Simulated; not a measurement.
# Sc3SnC, r2SCAN: a self-consistent calculation at fixed positions

Program: an electronic-structure code (development build), plane waves with its own PAW datasets. The cell is a known structure type with other elements put in, then strained and with its atoms displaced. It was generated, and needn't be a real material.

## Input

Lengths are in Å, energies in eV and positions fractional. Keys for the starting density, mixing and convergence are left out.

```yaml
crystal:
  lattice:
    - [4.790506, 0.045282, 0.004929]
    - [0.045282, 4.778657, -0.00412]
    - [0.004929, -0.00412, 4.667036]
  atoms:
    - { symbol: Sc, position: [0.983702, 0.496567, 0.53143] }
    - { symbol: Sc, position: [0.504905, 0.005412, 0.535038] }
    - { symbol: Sc, position: [0.530249, 0.494894, 0.951884] }
    - { symbol: Sn, position: [0.938677, 0.036231, 0.973064] }
    - { symbol: C, position: [0.475255, 0.559754, 0.481193] }
kpoints:
  mp_grid: { grid: [4, 4, 4], shift: [0.0, 0.0, 0.5] }
magnetization:
  spin_polarized: false
scf:
  occupations: { method: fermi_dirac }
  lower_state_search: "off"
hamiltonian:
  pseudopotentials: { kind: paw }
  xc: r2scan
basis:
  ecutwfc: 500
```

## Result

- Free energy: -12715.0789 eV per cell, -2543.0158 eV per atom (its zero depends on the PAW datasets)
- Energy extrapolated to zero smearing: -12715.0302 eV per cell
- Valence electrons: 51
- k-points at the start of the run: 32
- Spin: not polarised

Electrons near each atom are the smooth valence density's integral over a sphere (radii in Å: Sc 1.40, Sn 1.40, C 1.06). The spheres may overlap, only waves up to 11 Å⁻¹ are summed, and the values aren't ionic charges.

| Atom | Electrons |
|---|---|
| Sc 1 | 9.46 |
| Sc 2 | 9.56 |
| Sc 3 | 9.56 |
| Sn 4 | 12.34 |
| C 5 | 3.70 |

Long-wave Fourier components of the smooth valence density, as its integral over the cell times exp(-iG·r), in electrons:

| h k l | d, Å | Re | Im |
|---|---|---|---|
| 1 0 0 | 4.790 | -1.50 | 6.43 |
| 0 1 0 | 4.778 | -0.87 | -2.00 |
| 0 0 1 | 4.667 | -0.96 | 7.50 |
| 1 1 0 | 3.415 | 4.85 | -0.72 |
| 1 -1 0 | 3.351 | 2.72 | 4.51 |
| 1 0 1 | 3.346 | 3.29 | 3.64 |
| 0 1 -1 | 3.342 | 4.04 | -2.73 |
| 1 0 -1 | 3.339 | 5.77 | 4.55 |
| 0 1 1 | 3.336 | 5.32 | -3.00 |
| 1 1 1 | 2.756 | 22.1 | 1.42 |
| 1 1 -1 | 2.756 | 21.9 | 0.81 |
| 1 -1 1 | 2.726 | 20.6 | 2.41 |
| 1 -1 -1 | 2.719 | 20.8 | 2.23 |
| 2 0 0 | 2.395 | 21.0 | 3.86 |

This state isn't known to be the ground state.
